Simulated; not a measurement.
# TbB2Co3, PBE: a self-consistent calculation at fixed positions

Program: an electronic-structure code (development build), plane waves with its own PAW datasets. The cell is strained, with displaced atoms. It was generated, and needn't be a real material.

## Input

Lengths are in Å, energies in eV and positions fractional. Keys for the starting density, mixing and convergence are left out.

```yaml
crystal:
  lattice:
    - [4.846762, 0.10021, -0.012119]
    - [-2.336597, 4.214477, 0.068408]
    - [-0.007226, 0.042928, 2.931008]
  atoms:
    - { symbol: Tb, position: [0.004431, 0.990716, 0.01207] }
    - { symbol: B, position: [0.370256, 0.740879, 0.037733] }
    - { symbol: B, position: [0.707193, 0.34077, 0.97216] }
    - { symbol: Co, position: [0.456004, 0.004263, 0.531438] }
    - { symbol: Co, position: [0.507323, 0.515669, 0.450053] }
    - { symbol: Co, position: [0.977973, 0.462401, 0.49095] }
kpoints:
  mp_grid: { grid: [4, 4, 6], shift: [0.5, 0.0, 0.0] }
magnetization:
  spin_polarized: false
scf:
  occupations: { method: fermi_dirac }
  lower_state_search: "off"
hamiltonian:
  pseudopotentials: { kind: paw }
  xc: pbe
basis:
  ecutwfc: 420
```

## Result

- Free energy: -25630.2568 eV per cell, -4271.7095 eV per atom (its zero depends on the PAW datasets)
- Energy extrapolated to zero smearing: -25629.8582 eV per cell
- Valence electrons: 76
- k-points at the start of the run: 48
- Spin: not polarised

Electrons near each atom are the smooth valence density's integral over a sphere (radii in Å: Tb 1.40, B 1.15, Co 1.39). The spheres may overlap, only waves up to 11 Å⁻¹ are summed, and the values aren't ionic charges.

| Atom | Electrons |
|---|---|
| Tb 1 | 17.32 |
| B 2 | 3.44 |
| B 3 | 3.42 |
| Co 4 | 17.93 |
| Co 5 | 17.43 |
| Co 6 | 17.67 |

Long-wave Fourier components of the smooth valence density, as its integral over the cell times exp(-iG·r), in electrons:

| h k l | d, Å | Re | Im |
|---|---|---|---|
| 1 0 0 | 4.287 | -1.52 | -1.19 |
| 0 1 0 | 4.261 | -0.78 | -1.17 |
| 1 -1 0 | 4.138 | -2.15 | -3.41 |
| 0 0 1 | 2.930 | -22.5 | -3.08 |
| 1 1 0 | 2.495 | 1.19 | -9.37 |
| 0 1 1 | 2.448 | 20.3 | 8.05 |
| 1 0 1 | 2.430 | 19.3 | 1.00 |
| 2 -1 0 | 2.422 | -1.73 | 3.95 |
| 1 -1 -1 | 2.413 | 18.0 | 6.36 |
| 1 0 -1 | 2.408 | 18.2 | 0.80 |
| 1 -2 0 | 2.407 | -0.03 | -9.76 |
| 0 1 -1 | 2.382 | 18.5 | -2.89 |
| 1 -1 1 | 2.370 | 20.0 | -4.75 |
| 2 0 0 | 2.144 | 36.1 | 7.12 |

This state isn't known to be the ground state.
